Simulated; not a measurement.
# Li2Be2B2O6, a composed functional: a self-consistent calculation at fixed positions

Program: an electronic-structure code (development build), plane waves with its own PAW datasets. The cell is strained, with displaced atoms. It was generated, and needn't be a real material.

## Input

Lengths are in Å, energies in eV and positions fractional. Keys for the starting density, mixing and convergence are left out.

```yaml
crystal:
  lattice:
    - [4.723395, 0.052974, -0.004944]
    - [2.365132, 4.167786, 0.019592]
    - [1.870003, 1.557087, 5.519906]
  atoms:
    - { symbol: Li, position: [0.752176, 0.11774, 0.158031] }
    - { symbol: Li, position: [0.259484, 0.873775, 0.836531] }
    - { symbol: Be, position: [0.351472, 0.740682, 0.339822] }
    - { symbol: Be, position: [0.627363, 0.299753, 0.656593] }
    - { symbol: B, position: [0.077445, 0.405223, 0.272276] }
    - { symbol: B, position: [0.93707, 0.594876, 0.734115] }
    - { symbol: O, position: [0.124164, 0.703128, 0.205043] }
    - { symbol: O, position: [0.866001, 0.306562, 0.804822] }
    - { symbol: O, position: [0.325547, 0.095232, 0.26298] }
    - { symbol: O, position: [0.659635, 0.890181, 0.739854] }
    - { symbol: O, position: [0.247866, 0.588858, 0.656044] }
    - { symbol: O, position: [0.74807, 0.427802, 0.327514] }
kpoints:
  mp_grid: { grid: [5, 5, 3], shift: [0.5, 0.0, 0.5] }
magnetization:
  spin_polarized: false
scf:
  occupations: { method: gaussian, width: 0.0488 }
  lower_state_search: "off"
hamiltonian:
  pseudopotentials: { kind: paw }
  xc: { exchange: r2scan, correlation: pbesol }
basis:
  ecutwfc: 500
```

## Result

- Free energy: -4349.1182 eV per cell, -362.4265 eV per atom (its zero depends on the PAW datasets)
- Energy extrapolated to zero smearing: -4349.1182 eV per cell
- Valence electrons: 52
- k-points at the start of the run: 38
- Spin: not polarised

Electrons near each atom are the smooth valence density's integral over a sphere (radii in Å: Li 1.40, Be 1.31, B 1.15, O 0.95). The spheres may overlap, only waves up to 11 Å⁻¹ are summed, and the values aren't ionic charges.

| Atom | Electrons |
|---|---|
| Li 1 | 3.63 |
| Li 2 | 3.66 |
| Be 3 | 4.25 |
| Be 4 | 3.56 |
| B 5 | 4.86 |
| B 6 | 5.00 |
| O 7 | 5.94 |
| O 8 | 5.92 |
| O 9 | 6.02 |
| O 10 | 5.96 |
| O 11 | 6.02 |
| O 12 | 5.94 |

Long-wave Fourier components of the smooth valence density, as its integral over the cell times exp(-iG·r), in electrons:

| h k l | d, Å | Re | Im |
|---|---|---|---|
| 0 0 1 | 5.514 | -2.36 | -0.38 |
| 1 0 0 | 4.036 | 3.69 | -0.17 |
| 0 1 0 | 3.984 | -3.81 | 1.11 |
| 1 1 1 | 3.938 | -0.80 | -0.65 |
| 1 1 0 | 3.780 | 1.54 | -1.08 |
| 0 1 1 | 3.752 | 0.94 | -0.91 |
| 1 0 1 | 3.518 | -3.03 | 0.25 |
| 1 0 -1 | 3.046 | 7.15 | 1.50 |
| 0 1 -1 | 2.877 | 7.90 | -0.39 |
| 1 1 2 | 2.831 | 18.0 | 0.74 |
| 0 0 2 | 2.757 | -23.5 | 0.18 |
| 1 1 -1 | 2.661 | 1.71 | -0.18 |
| 0 1 2 | 2.627 | 5.74 | -0.63 |
| 1 0 2 | 2.455 | -7.43 | -0.27 |

This state isn't known to be the ground state.
